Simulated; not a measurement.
# CSnH2, PBEsol: a self-consistent calculation at fixed positions

Program: an electronic-structure code (development build), plane waves with its own PAW datasets. The system is an isolated atom, molecule or cluster in a periodic box.

## Input

Lengths are in Å, energies in eV and positions fractional. Keys for the starting density, mixing and convergence are left out.

```yaml
crystal:
  lattice:
    - [12.798853, 0.0, 0.0]
    - [0.0, 13.003024, 0.0]
    - [0.0, 0.0, 10.166564]
  atoms:
    - { symbol: C, position: [0.563335695, 0.436598248, 0.49271398] }
    - { symbol: Sn, position: [0.470835758, 0.52932672, 0.503560893] }
    - { symbol: H, position: [0.619666819, 0.374361271, 0.478807641] }
    - { symbol: H, position: [0.380333181, 0.625638729, 0.521192359] }
kpoints:
  mp_grid: { grid: [1, 1, 1], shift: [0.0, 0.0, 0.0] }
magnetization:
  spin_polarized: false
scf:
  occupations: { method: fermi_dirac }
  lower_state_search: "off"
hamiltonian:
  pseudopotentials: { kind: paw }
  xc: pbesol
basis:
  ecutwfc: 420
```

## Result

- Free energy: -6221.0386 eV per cell, -1555.2597 eV per atom (its zero depends on the PAW datasets)
- Energy extrapolated to zero smearing: -6221.0386 eV per cell
- Valence electrons: 20
- k-points at the start of the run: 1
- Spin: not polarised

Electrons near each atom are the smooth valence density's integral over a sphere (radii in Å: C 1.06, Sn 1.40, H 0.66). The spheres may overlap, only waves up to 11 Å⁻¹ are summed, and the values aren't ionic charges.

| Atom | Electrons |
|---|---|
| C 1 | 4.08 |
| Sn 2 | 12.90 |
| H 3 | 0.82 |
| H 4 | 0.59 |

Long-wave Fourier components of the smooth valence density, as its integral over the cell times exp(-iG·r), in electrons:

| h k l | d, Å | Re | Im |
|---|---|---|---|
| 0 1 0 | 13.003 | -18.3 | 0.82 |
| 1 0 0 | 12.799 | -18.3 | -0.81 |
| 0 0 1 | 10.167 | -18.9 | 0.11 |
| 1 1 0 | 9.121 | 18.6 | -0.01 |
| 1 -1 0 | 9.121 | 15.0 | 1.69 |
| 0 1 1 | 8.009 | 17.0 | -0.91 |
| 0 1 -1 | 8.009 | 17.5 | -0.69 |
| 1 0 1 | 7.961 | 17.5 | 0.68 |
| 1 0 -1 | 7.961 | 17.0 | 0.90 |
| 1 1 1 | 6.789 | -17.6 | 0.12 |
| 1 1 -1 | 6.789 | -17.6 | -0.09 |
| 1 -1 1 | 6.789 | -14.6 | -1.53 |
| 1 -1 -1 | 6.789 | -13.7 | -1.75 |
| 0 2 0 | 6.502 | 14.0 | -1.64 |

This state isn't known to be the ground state.
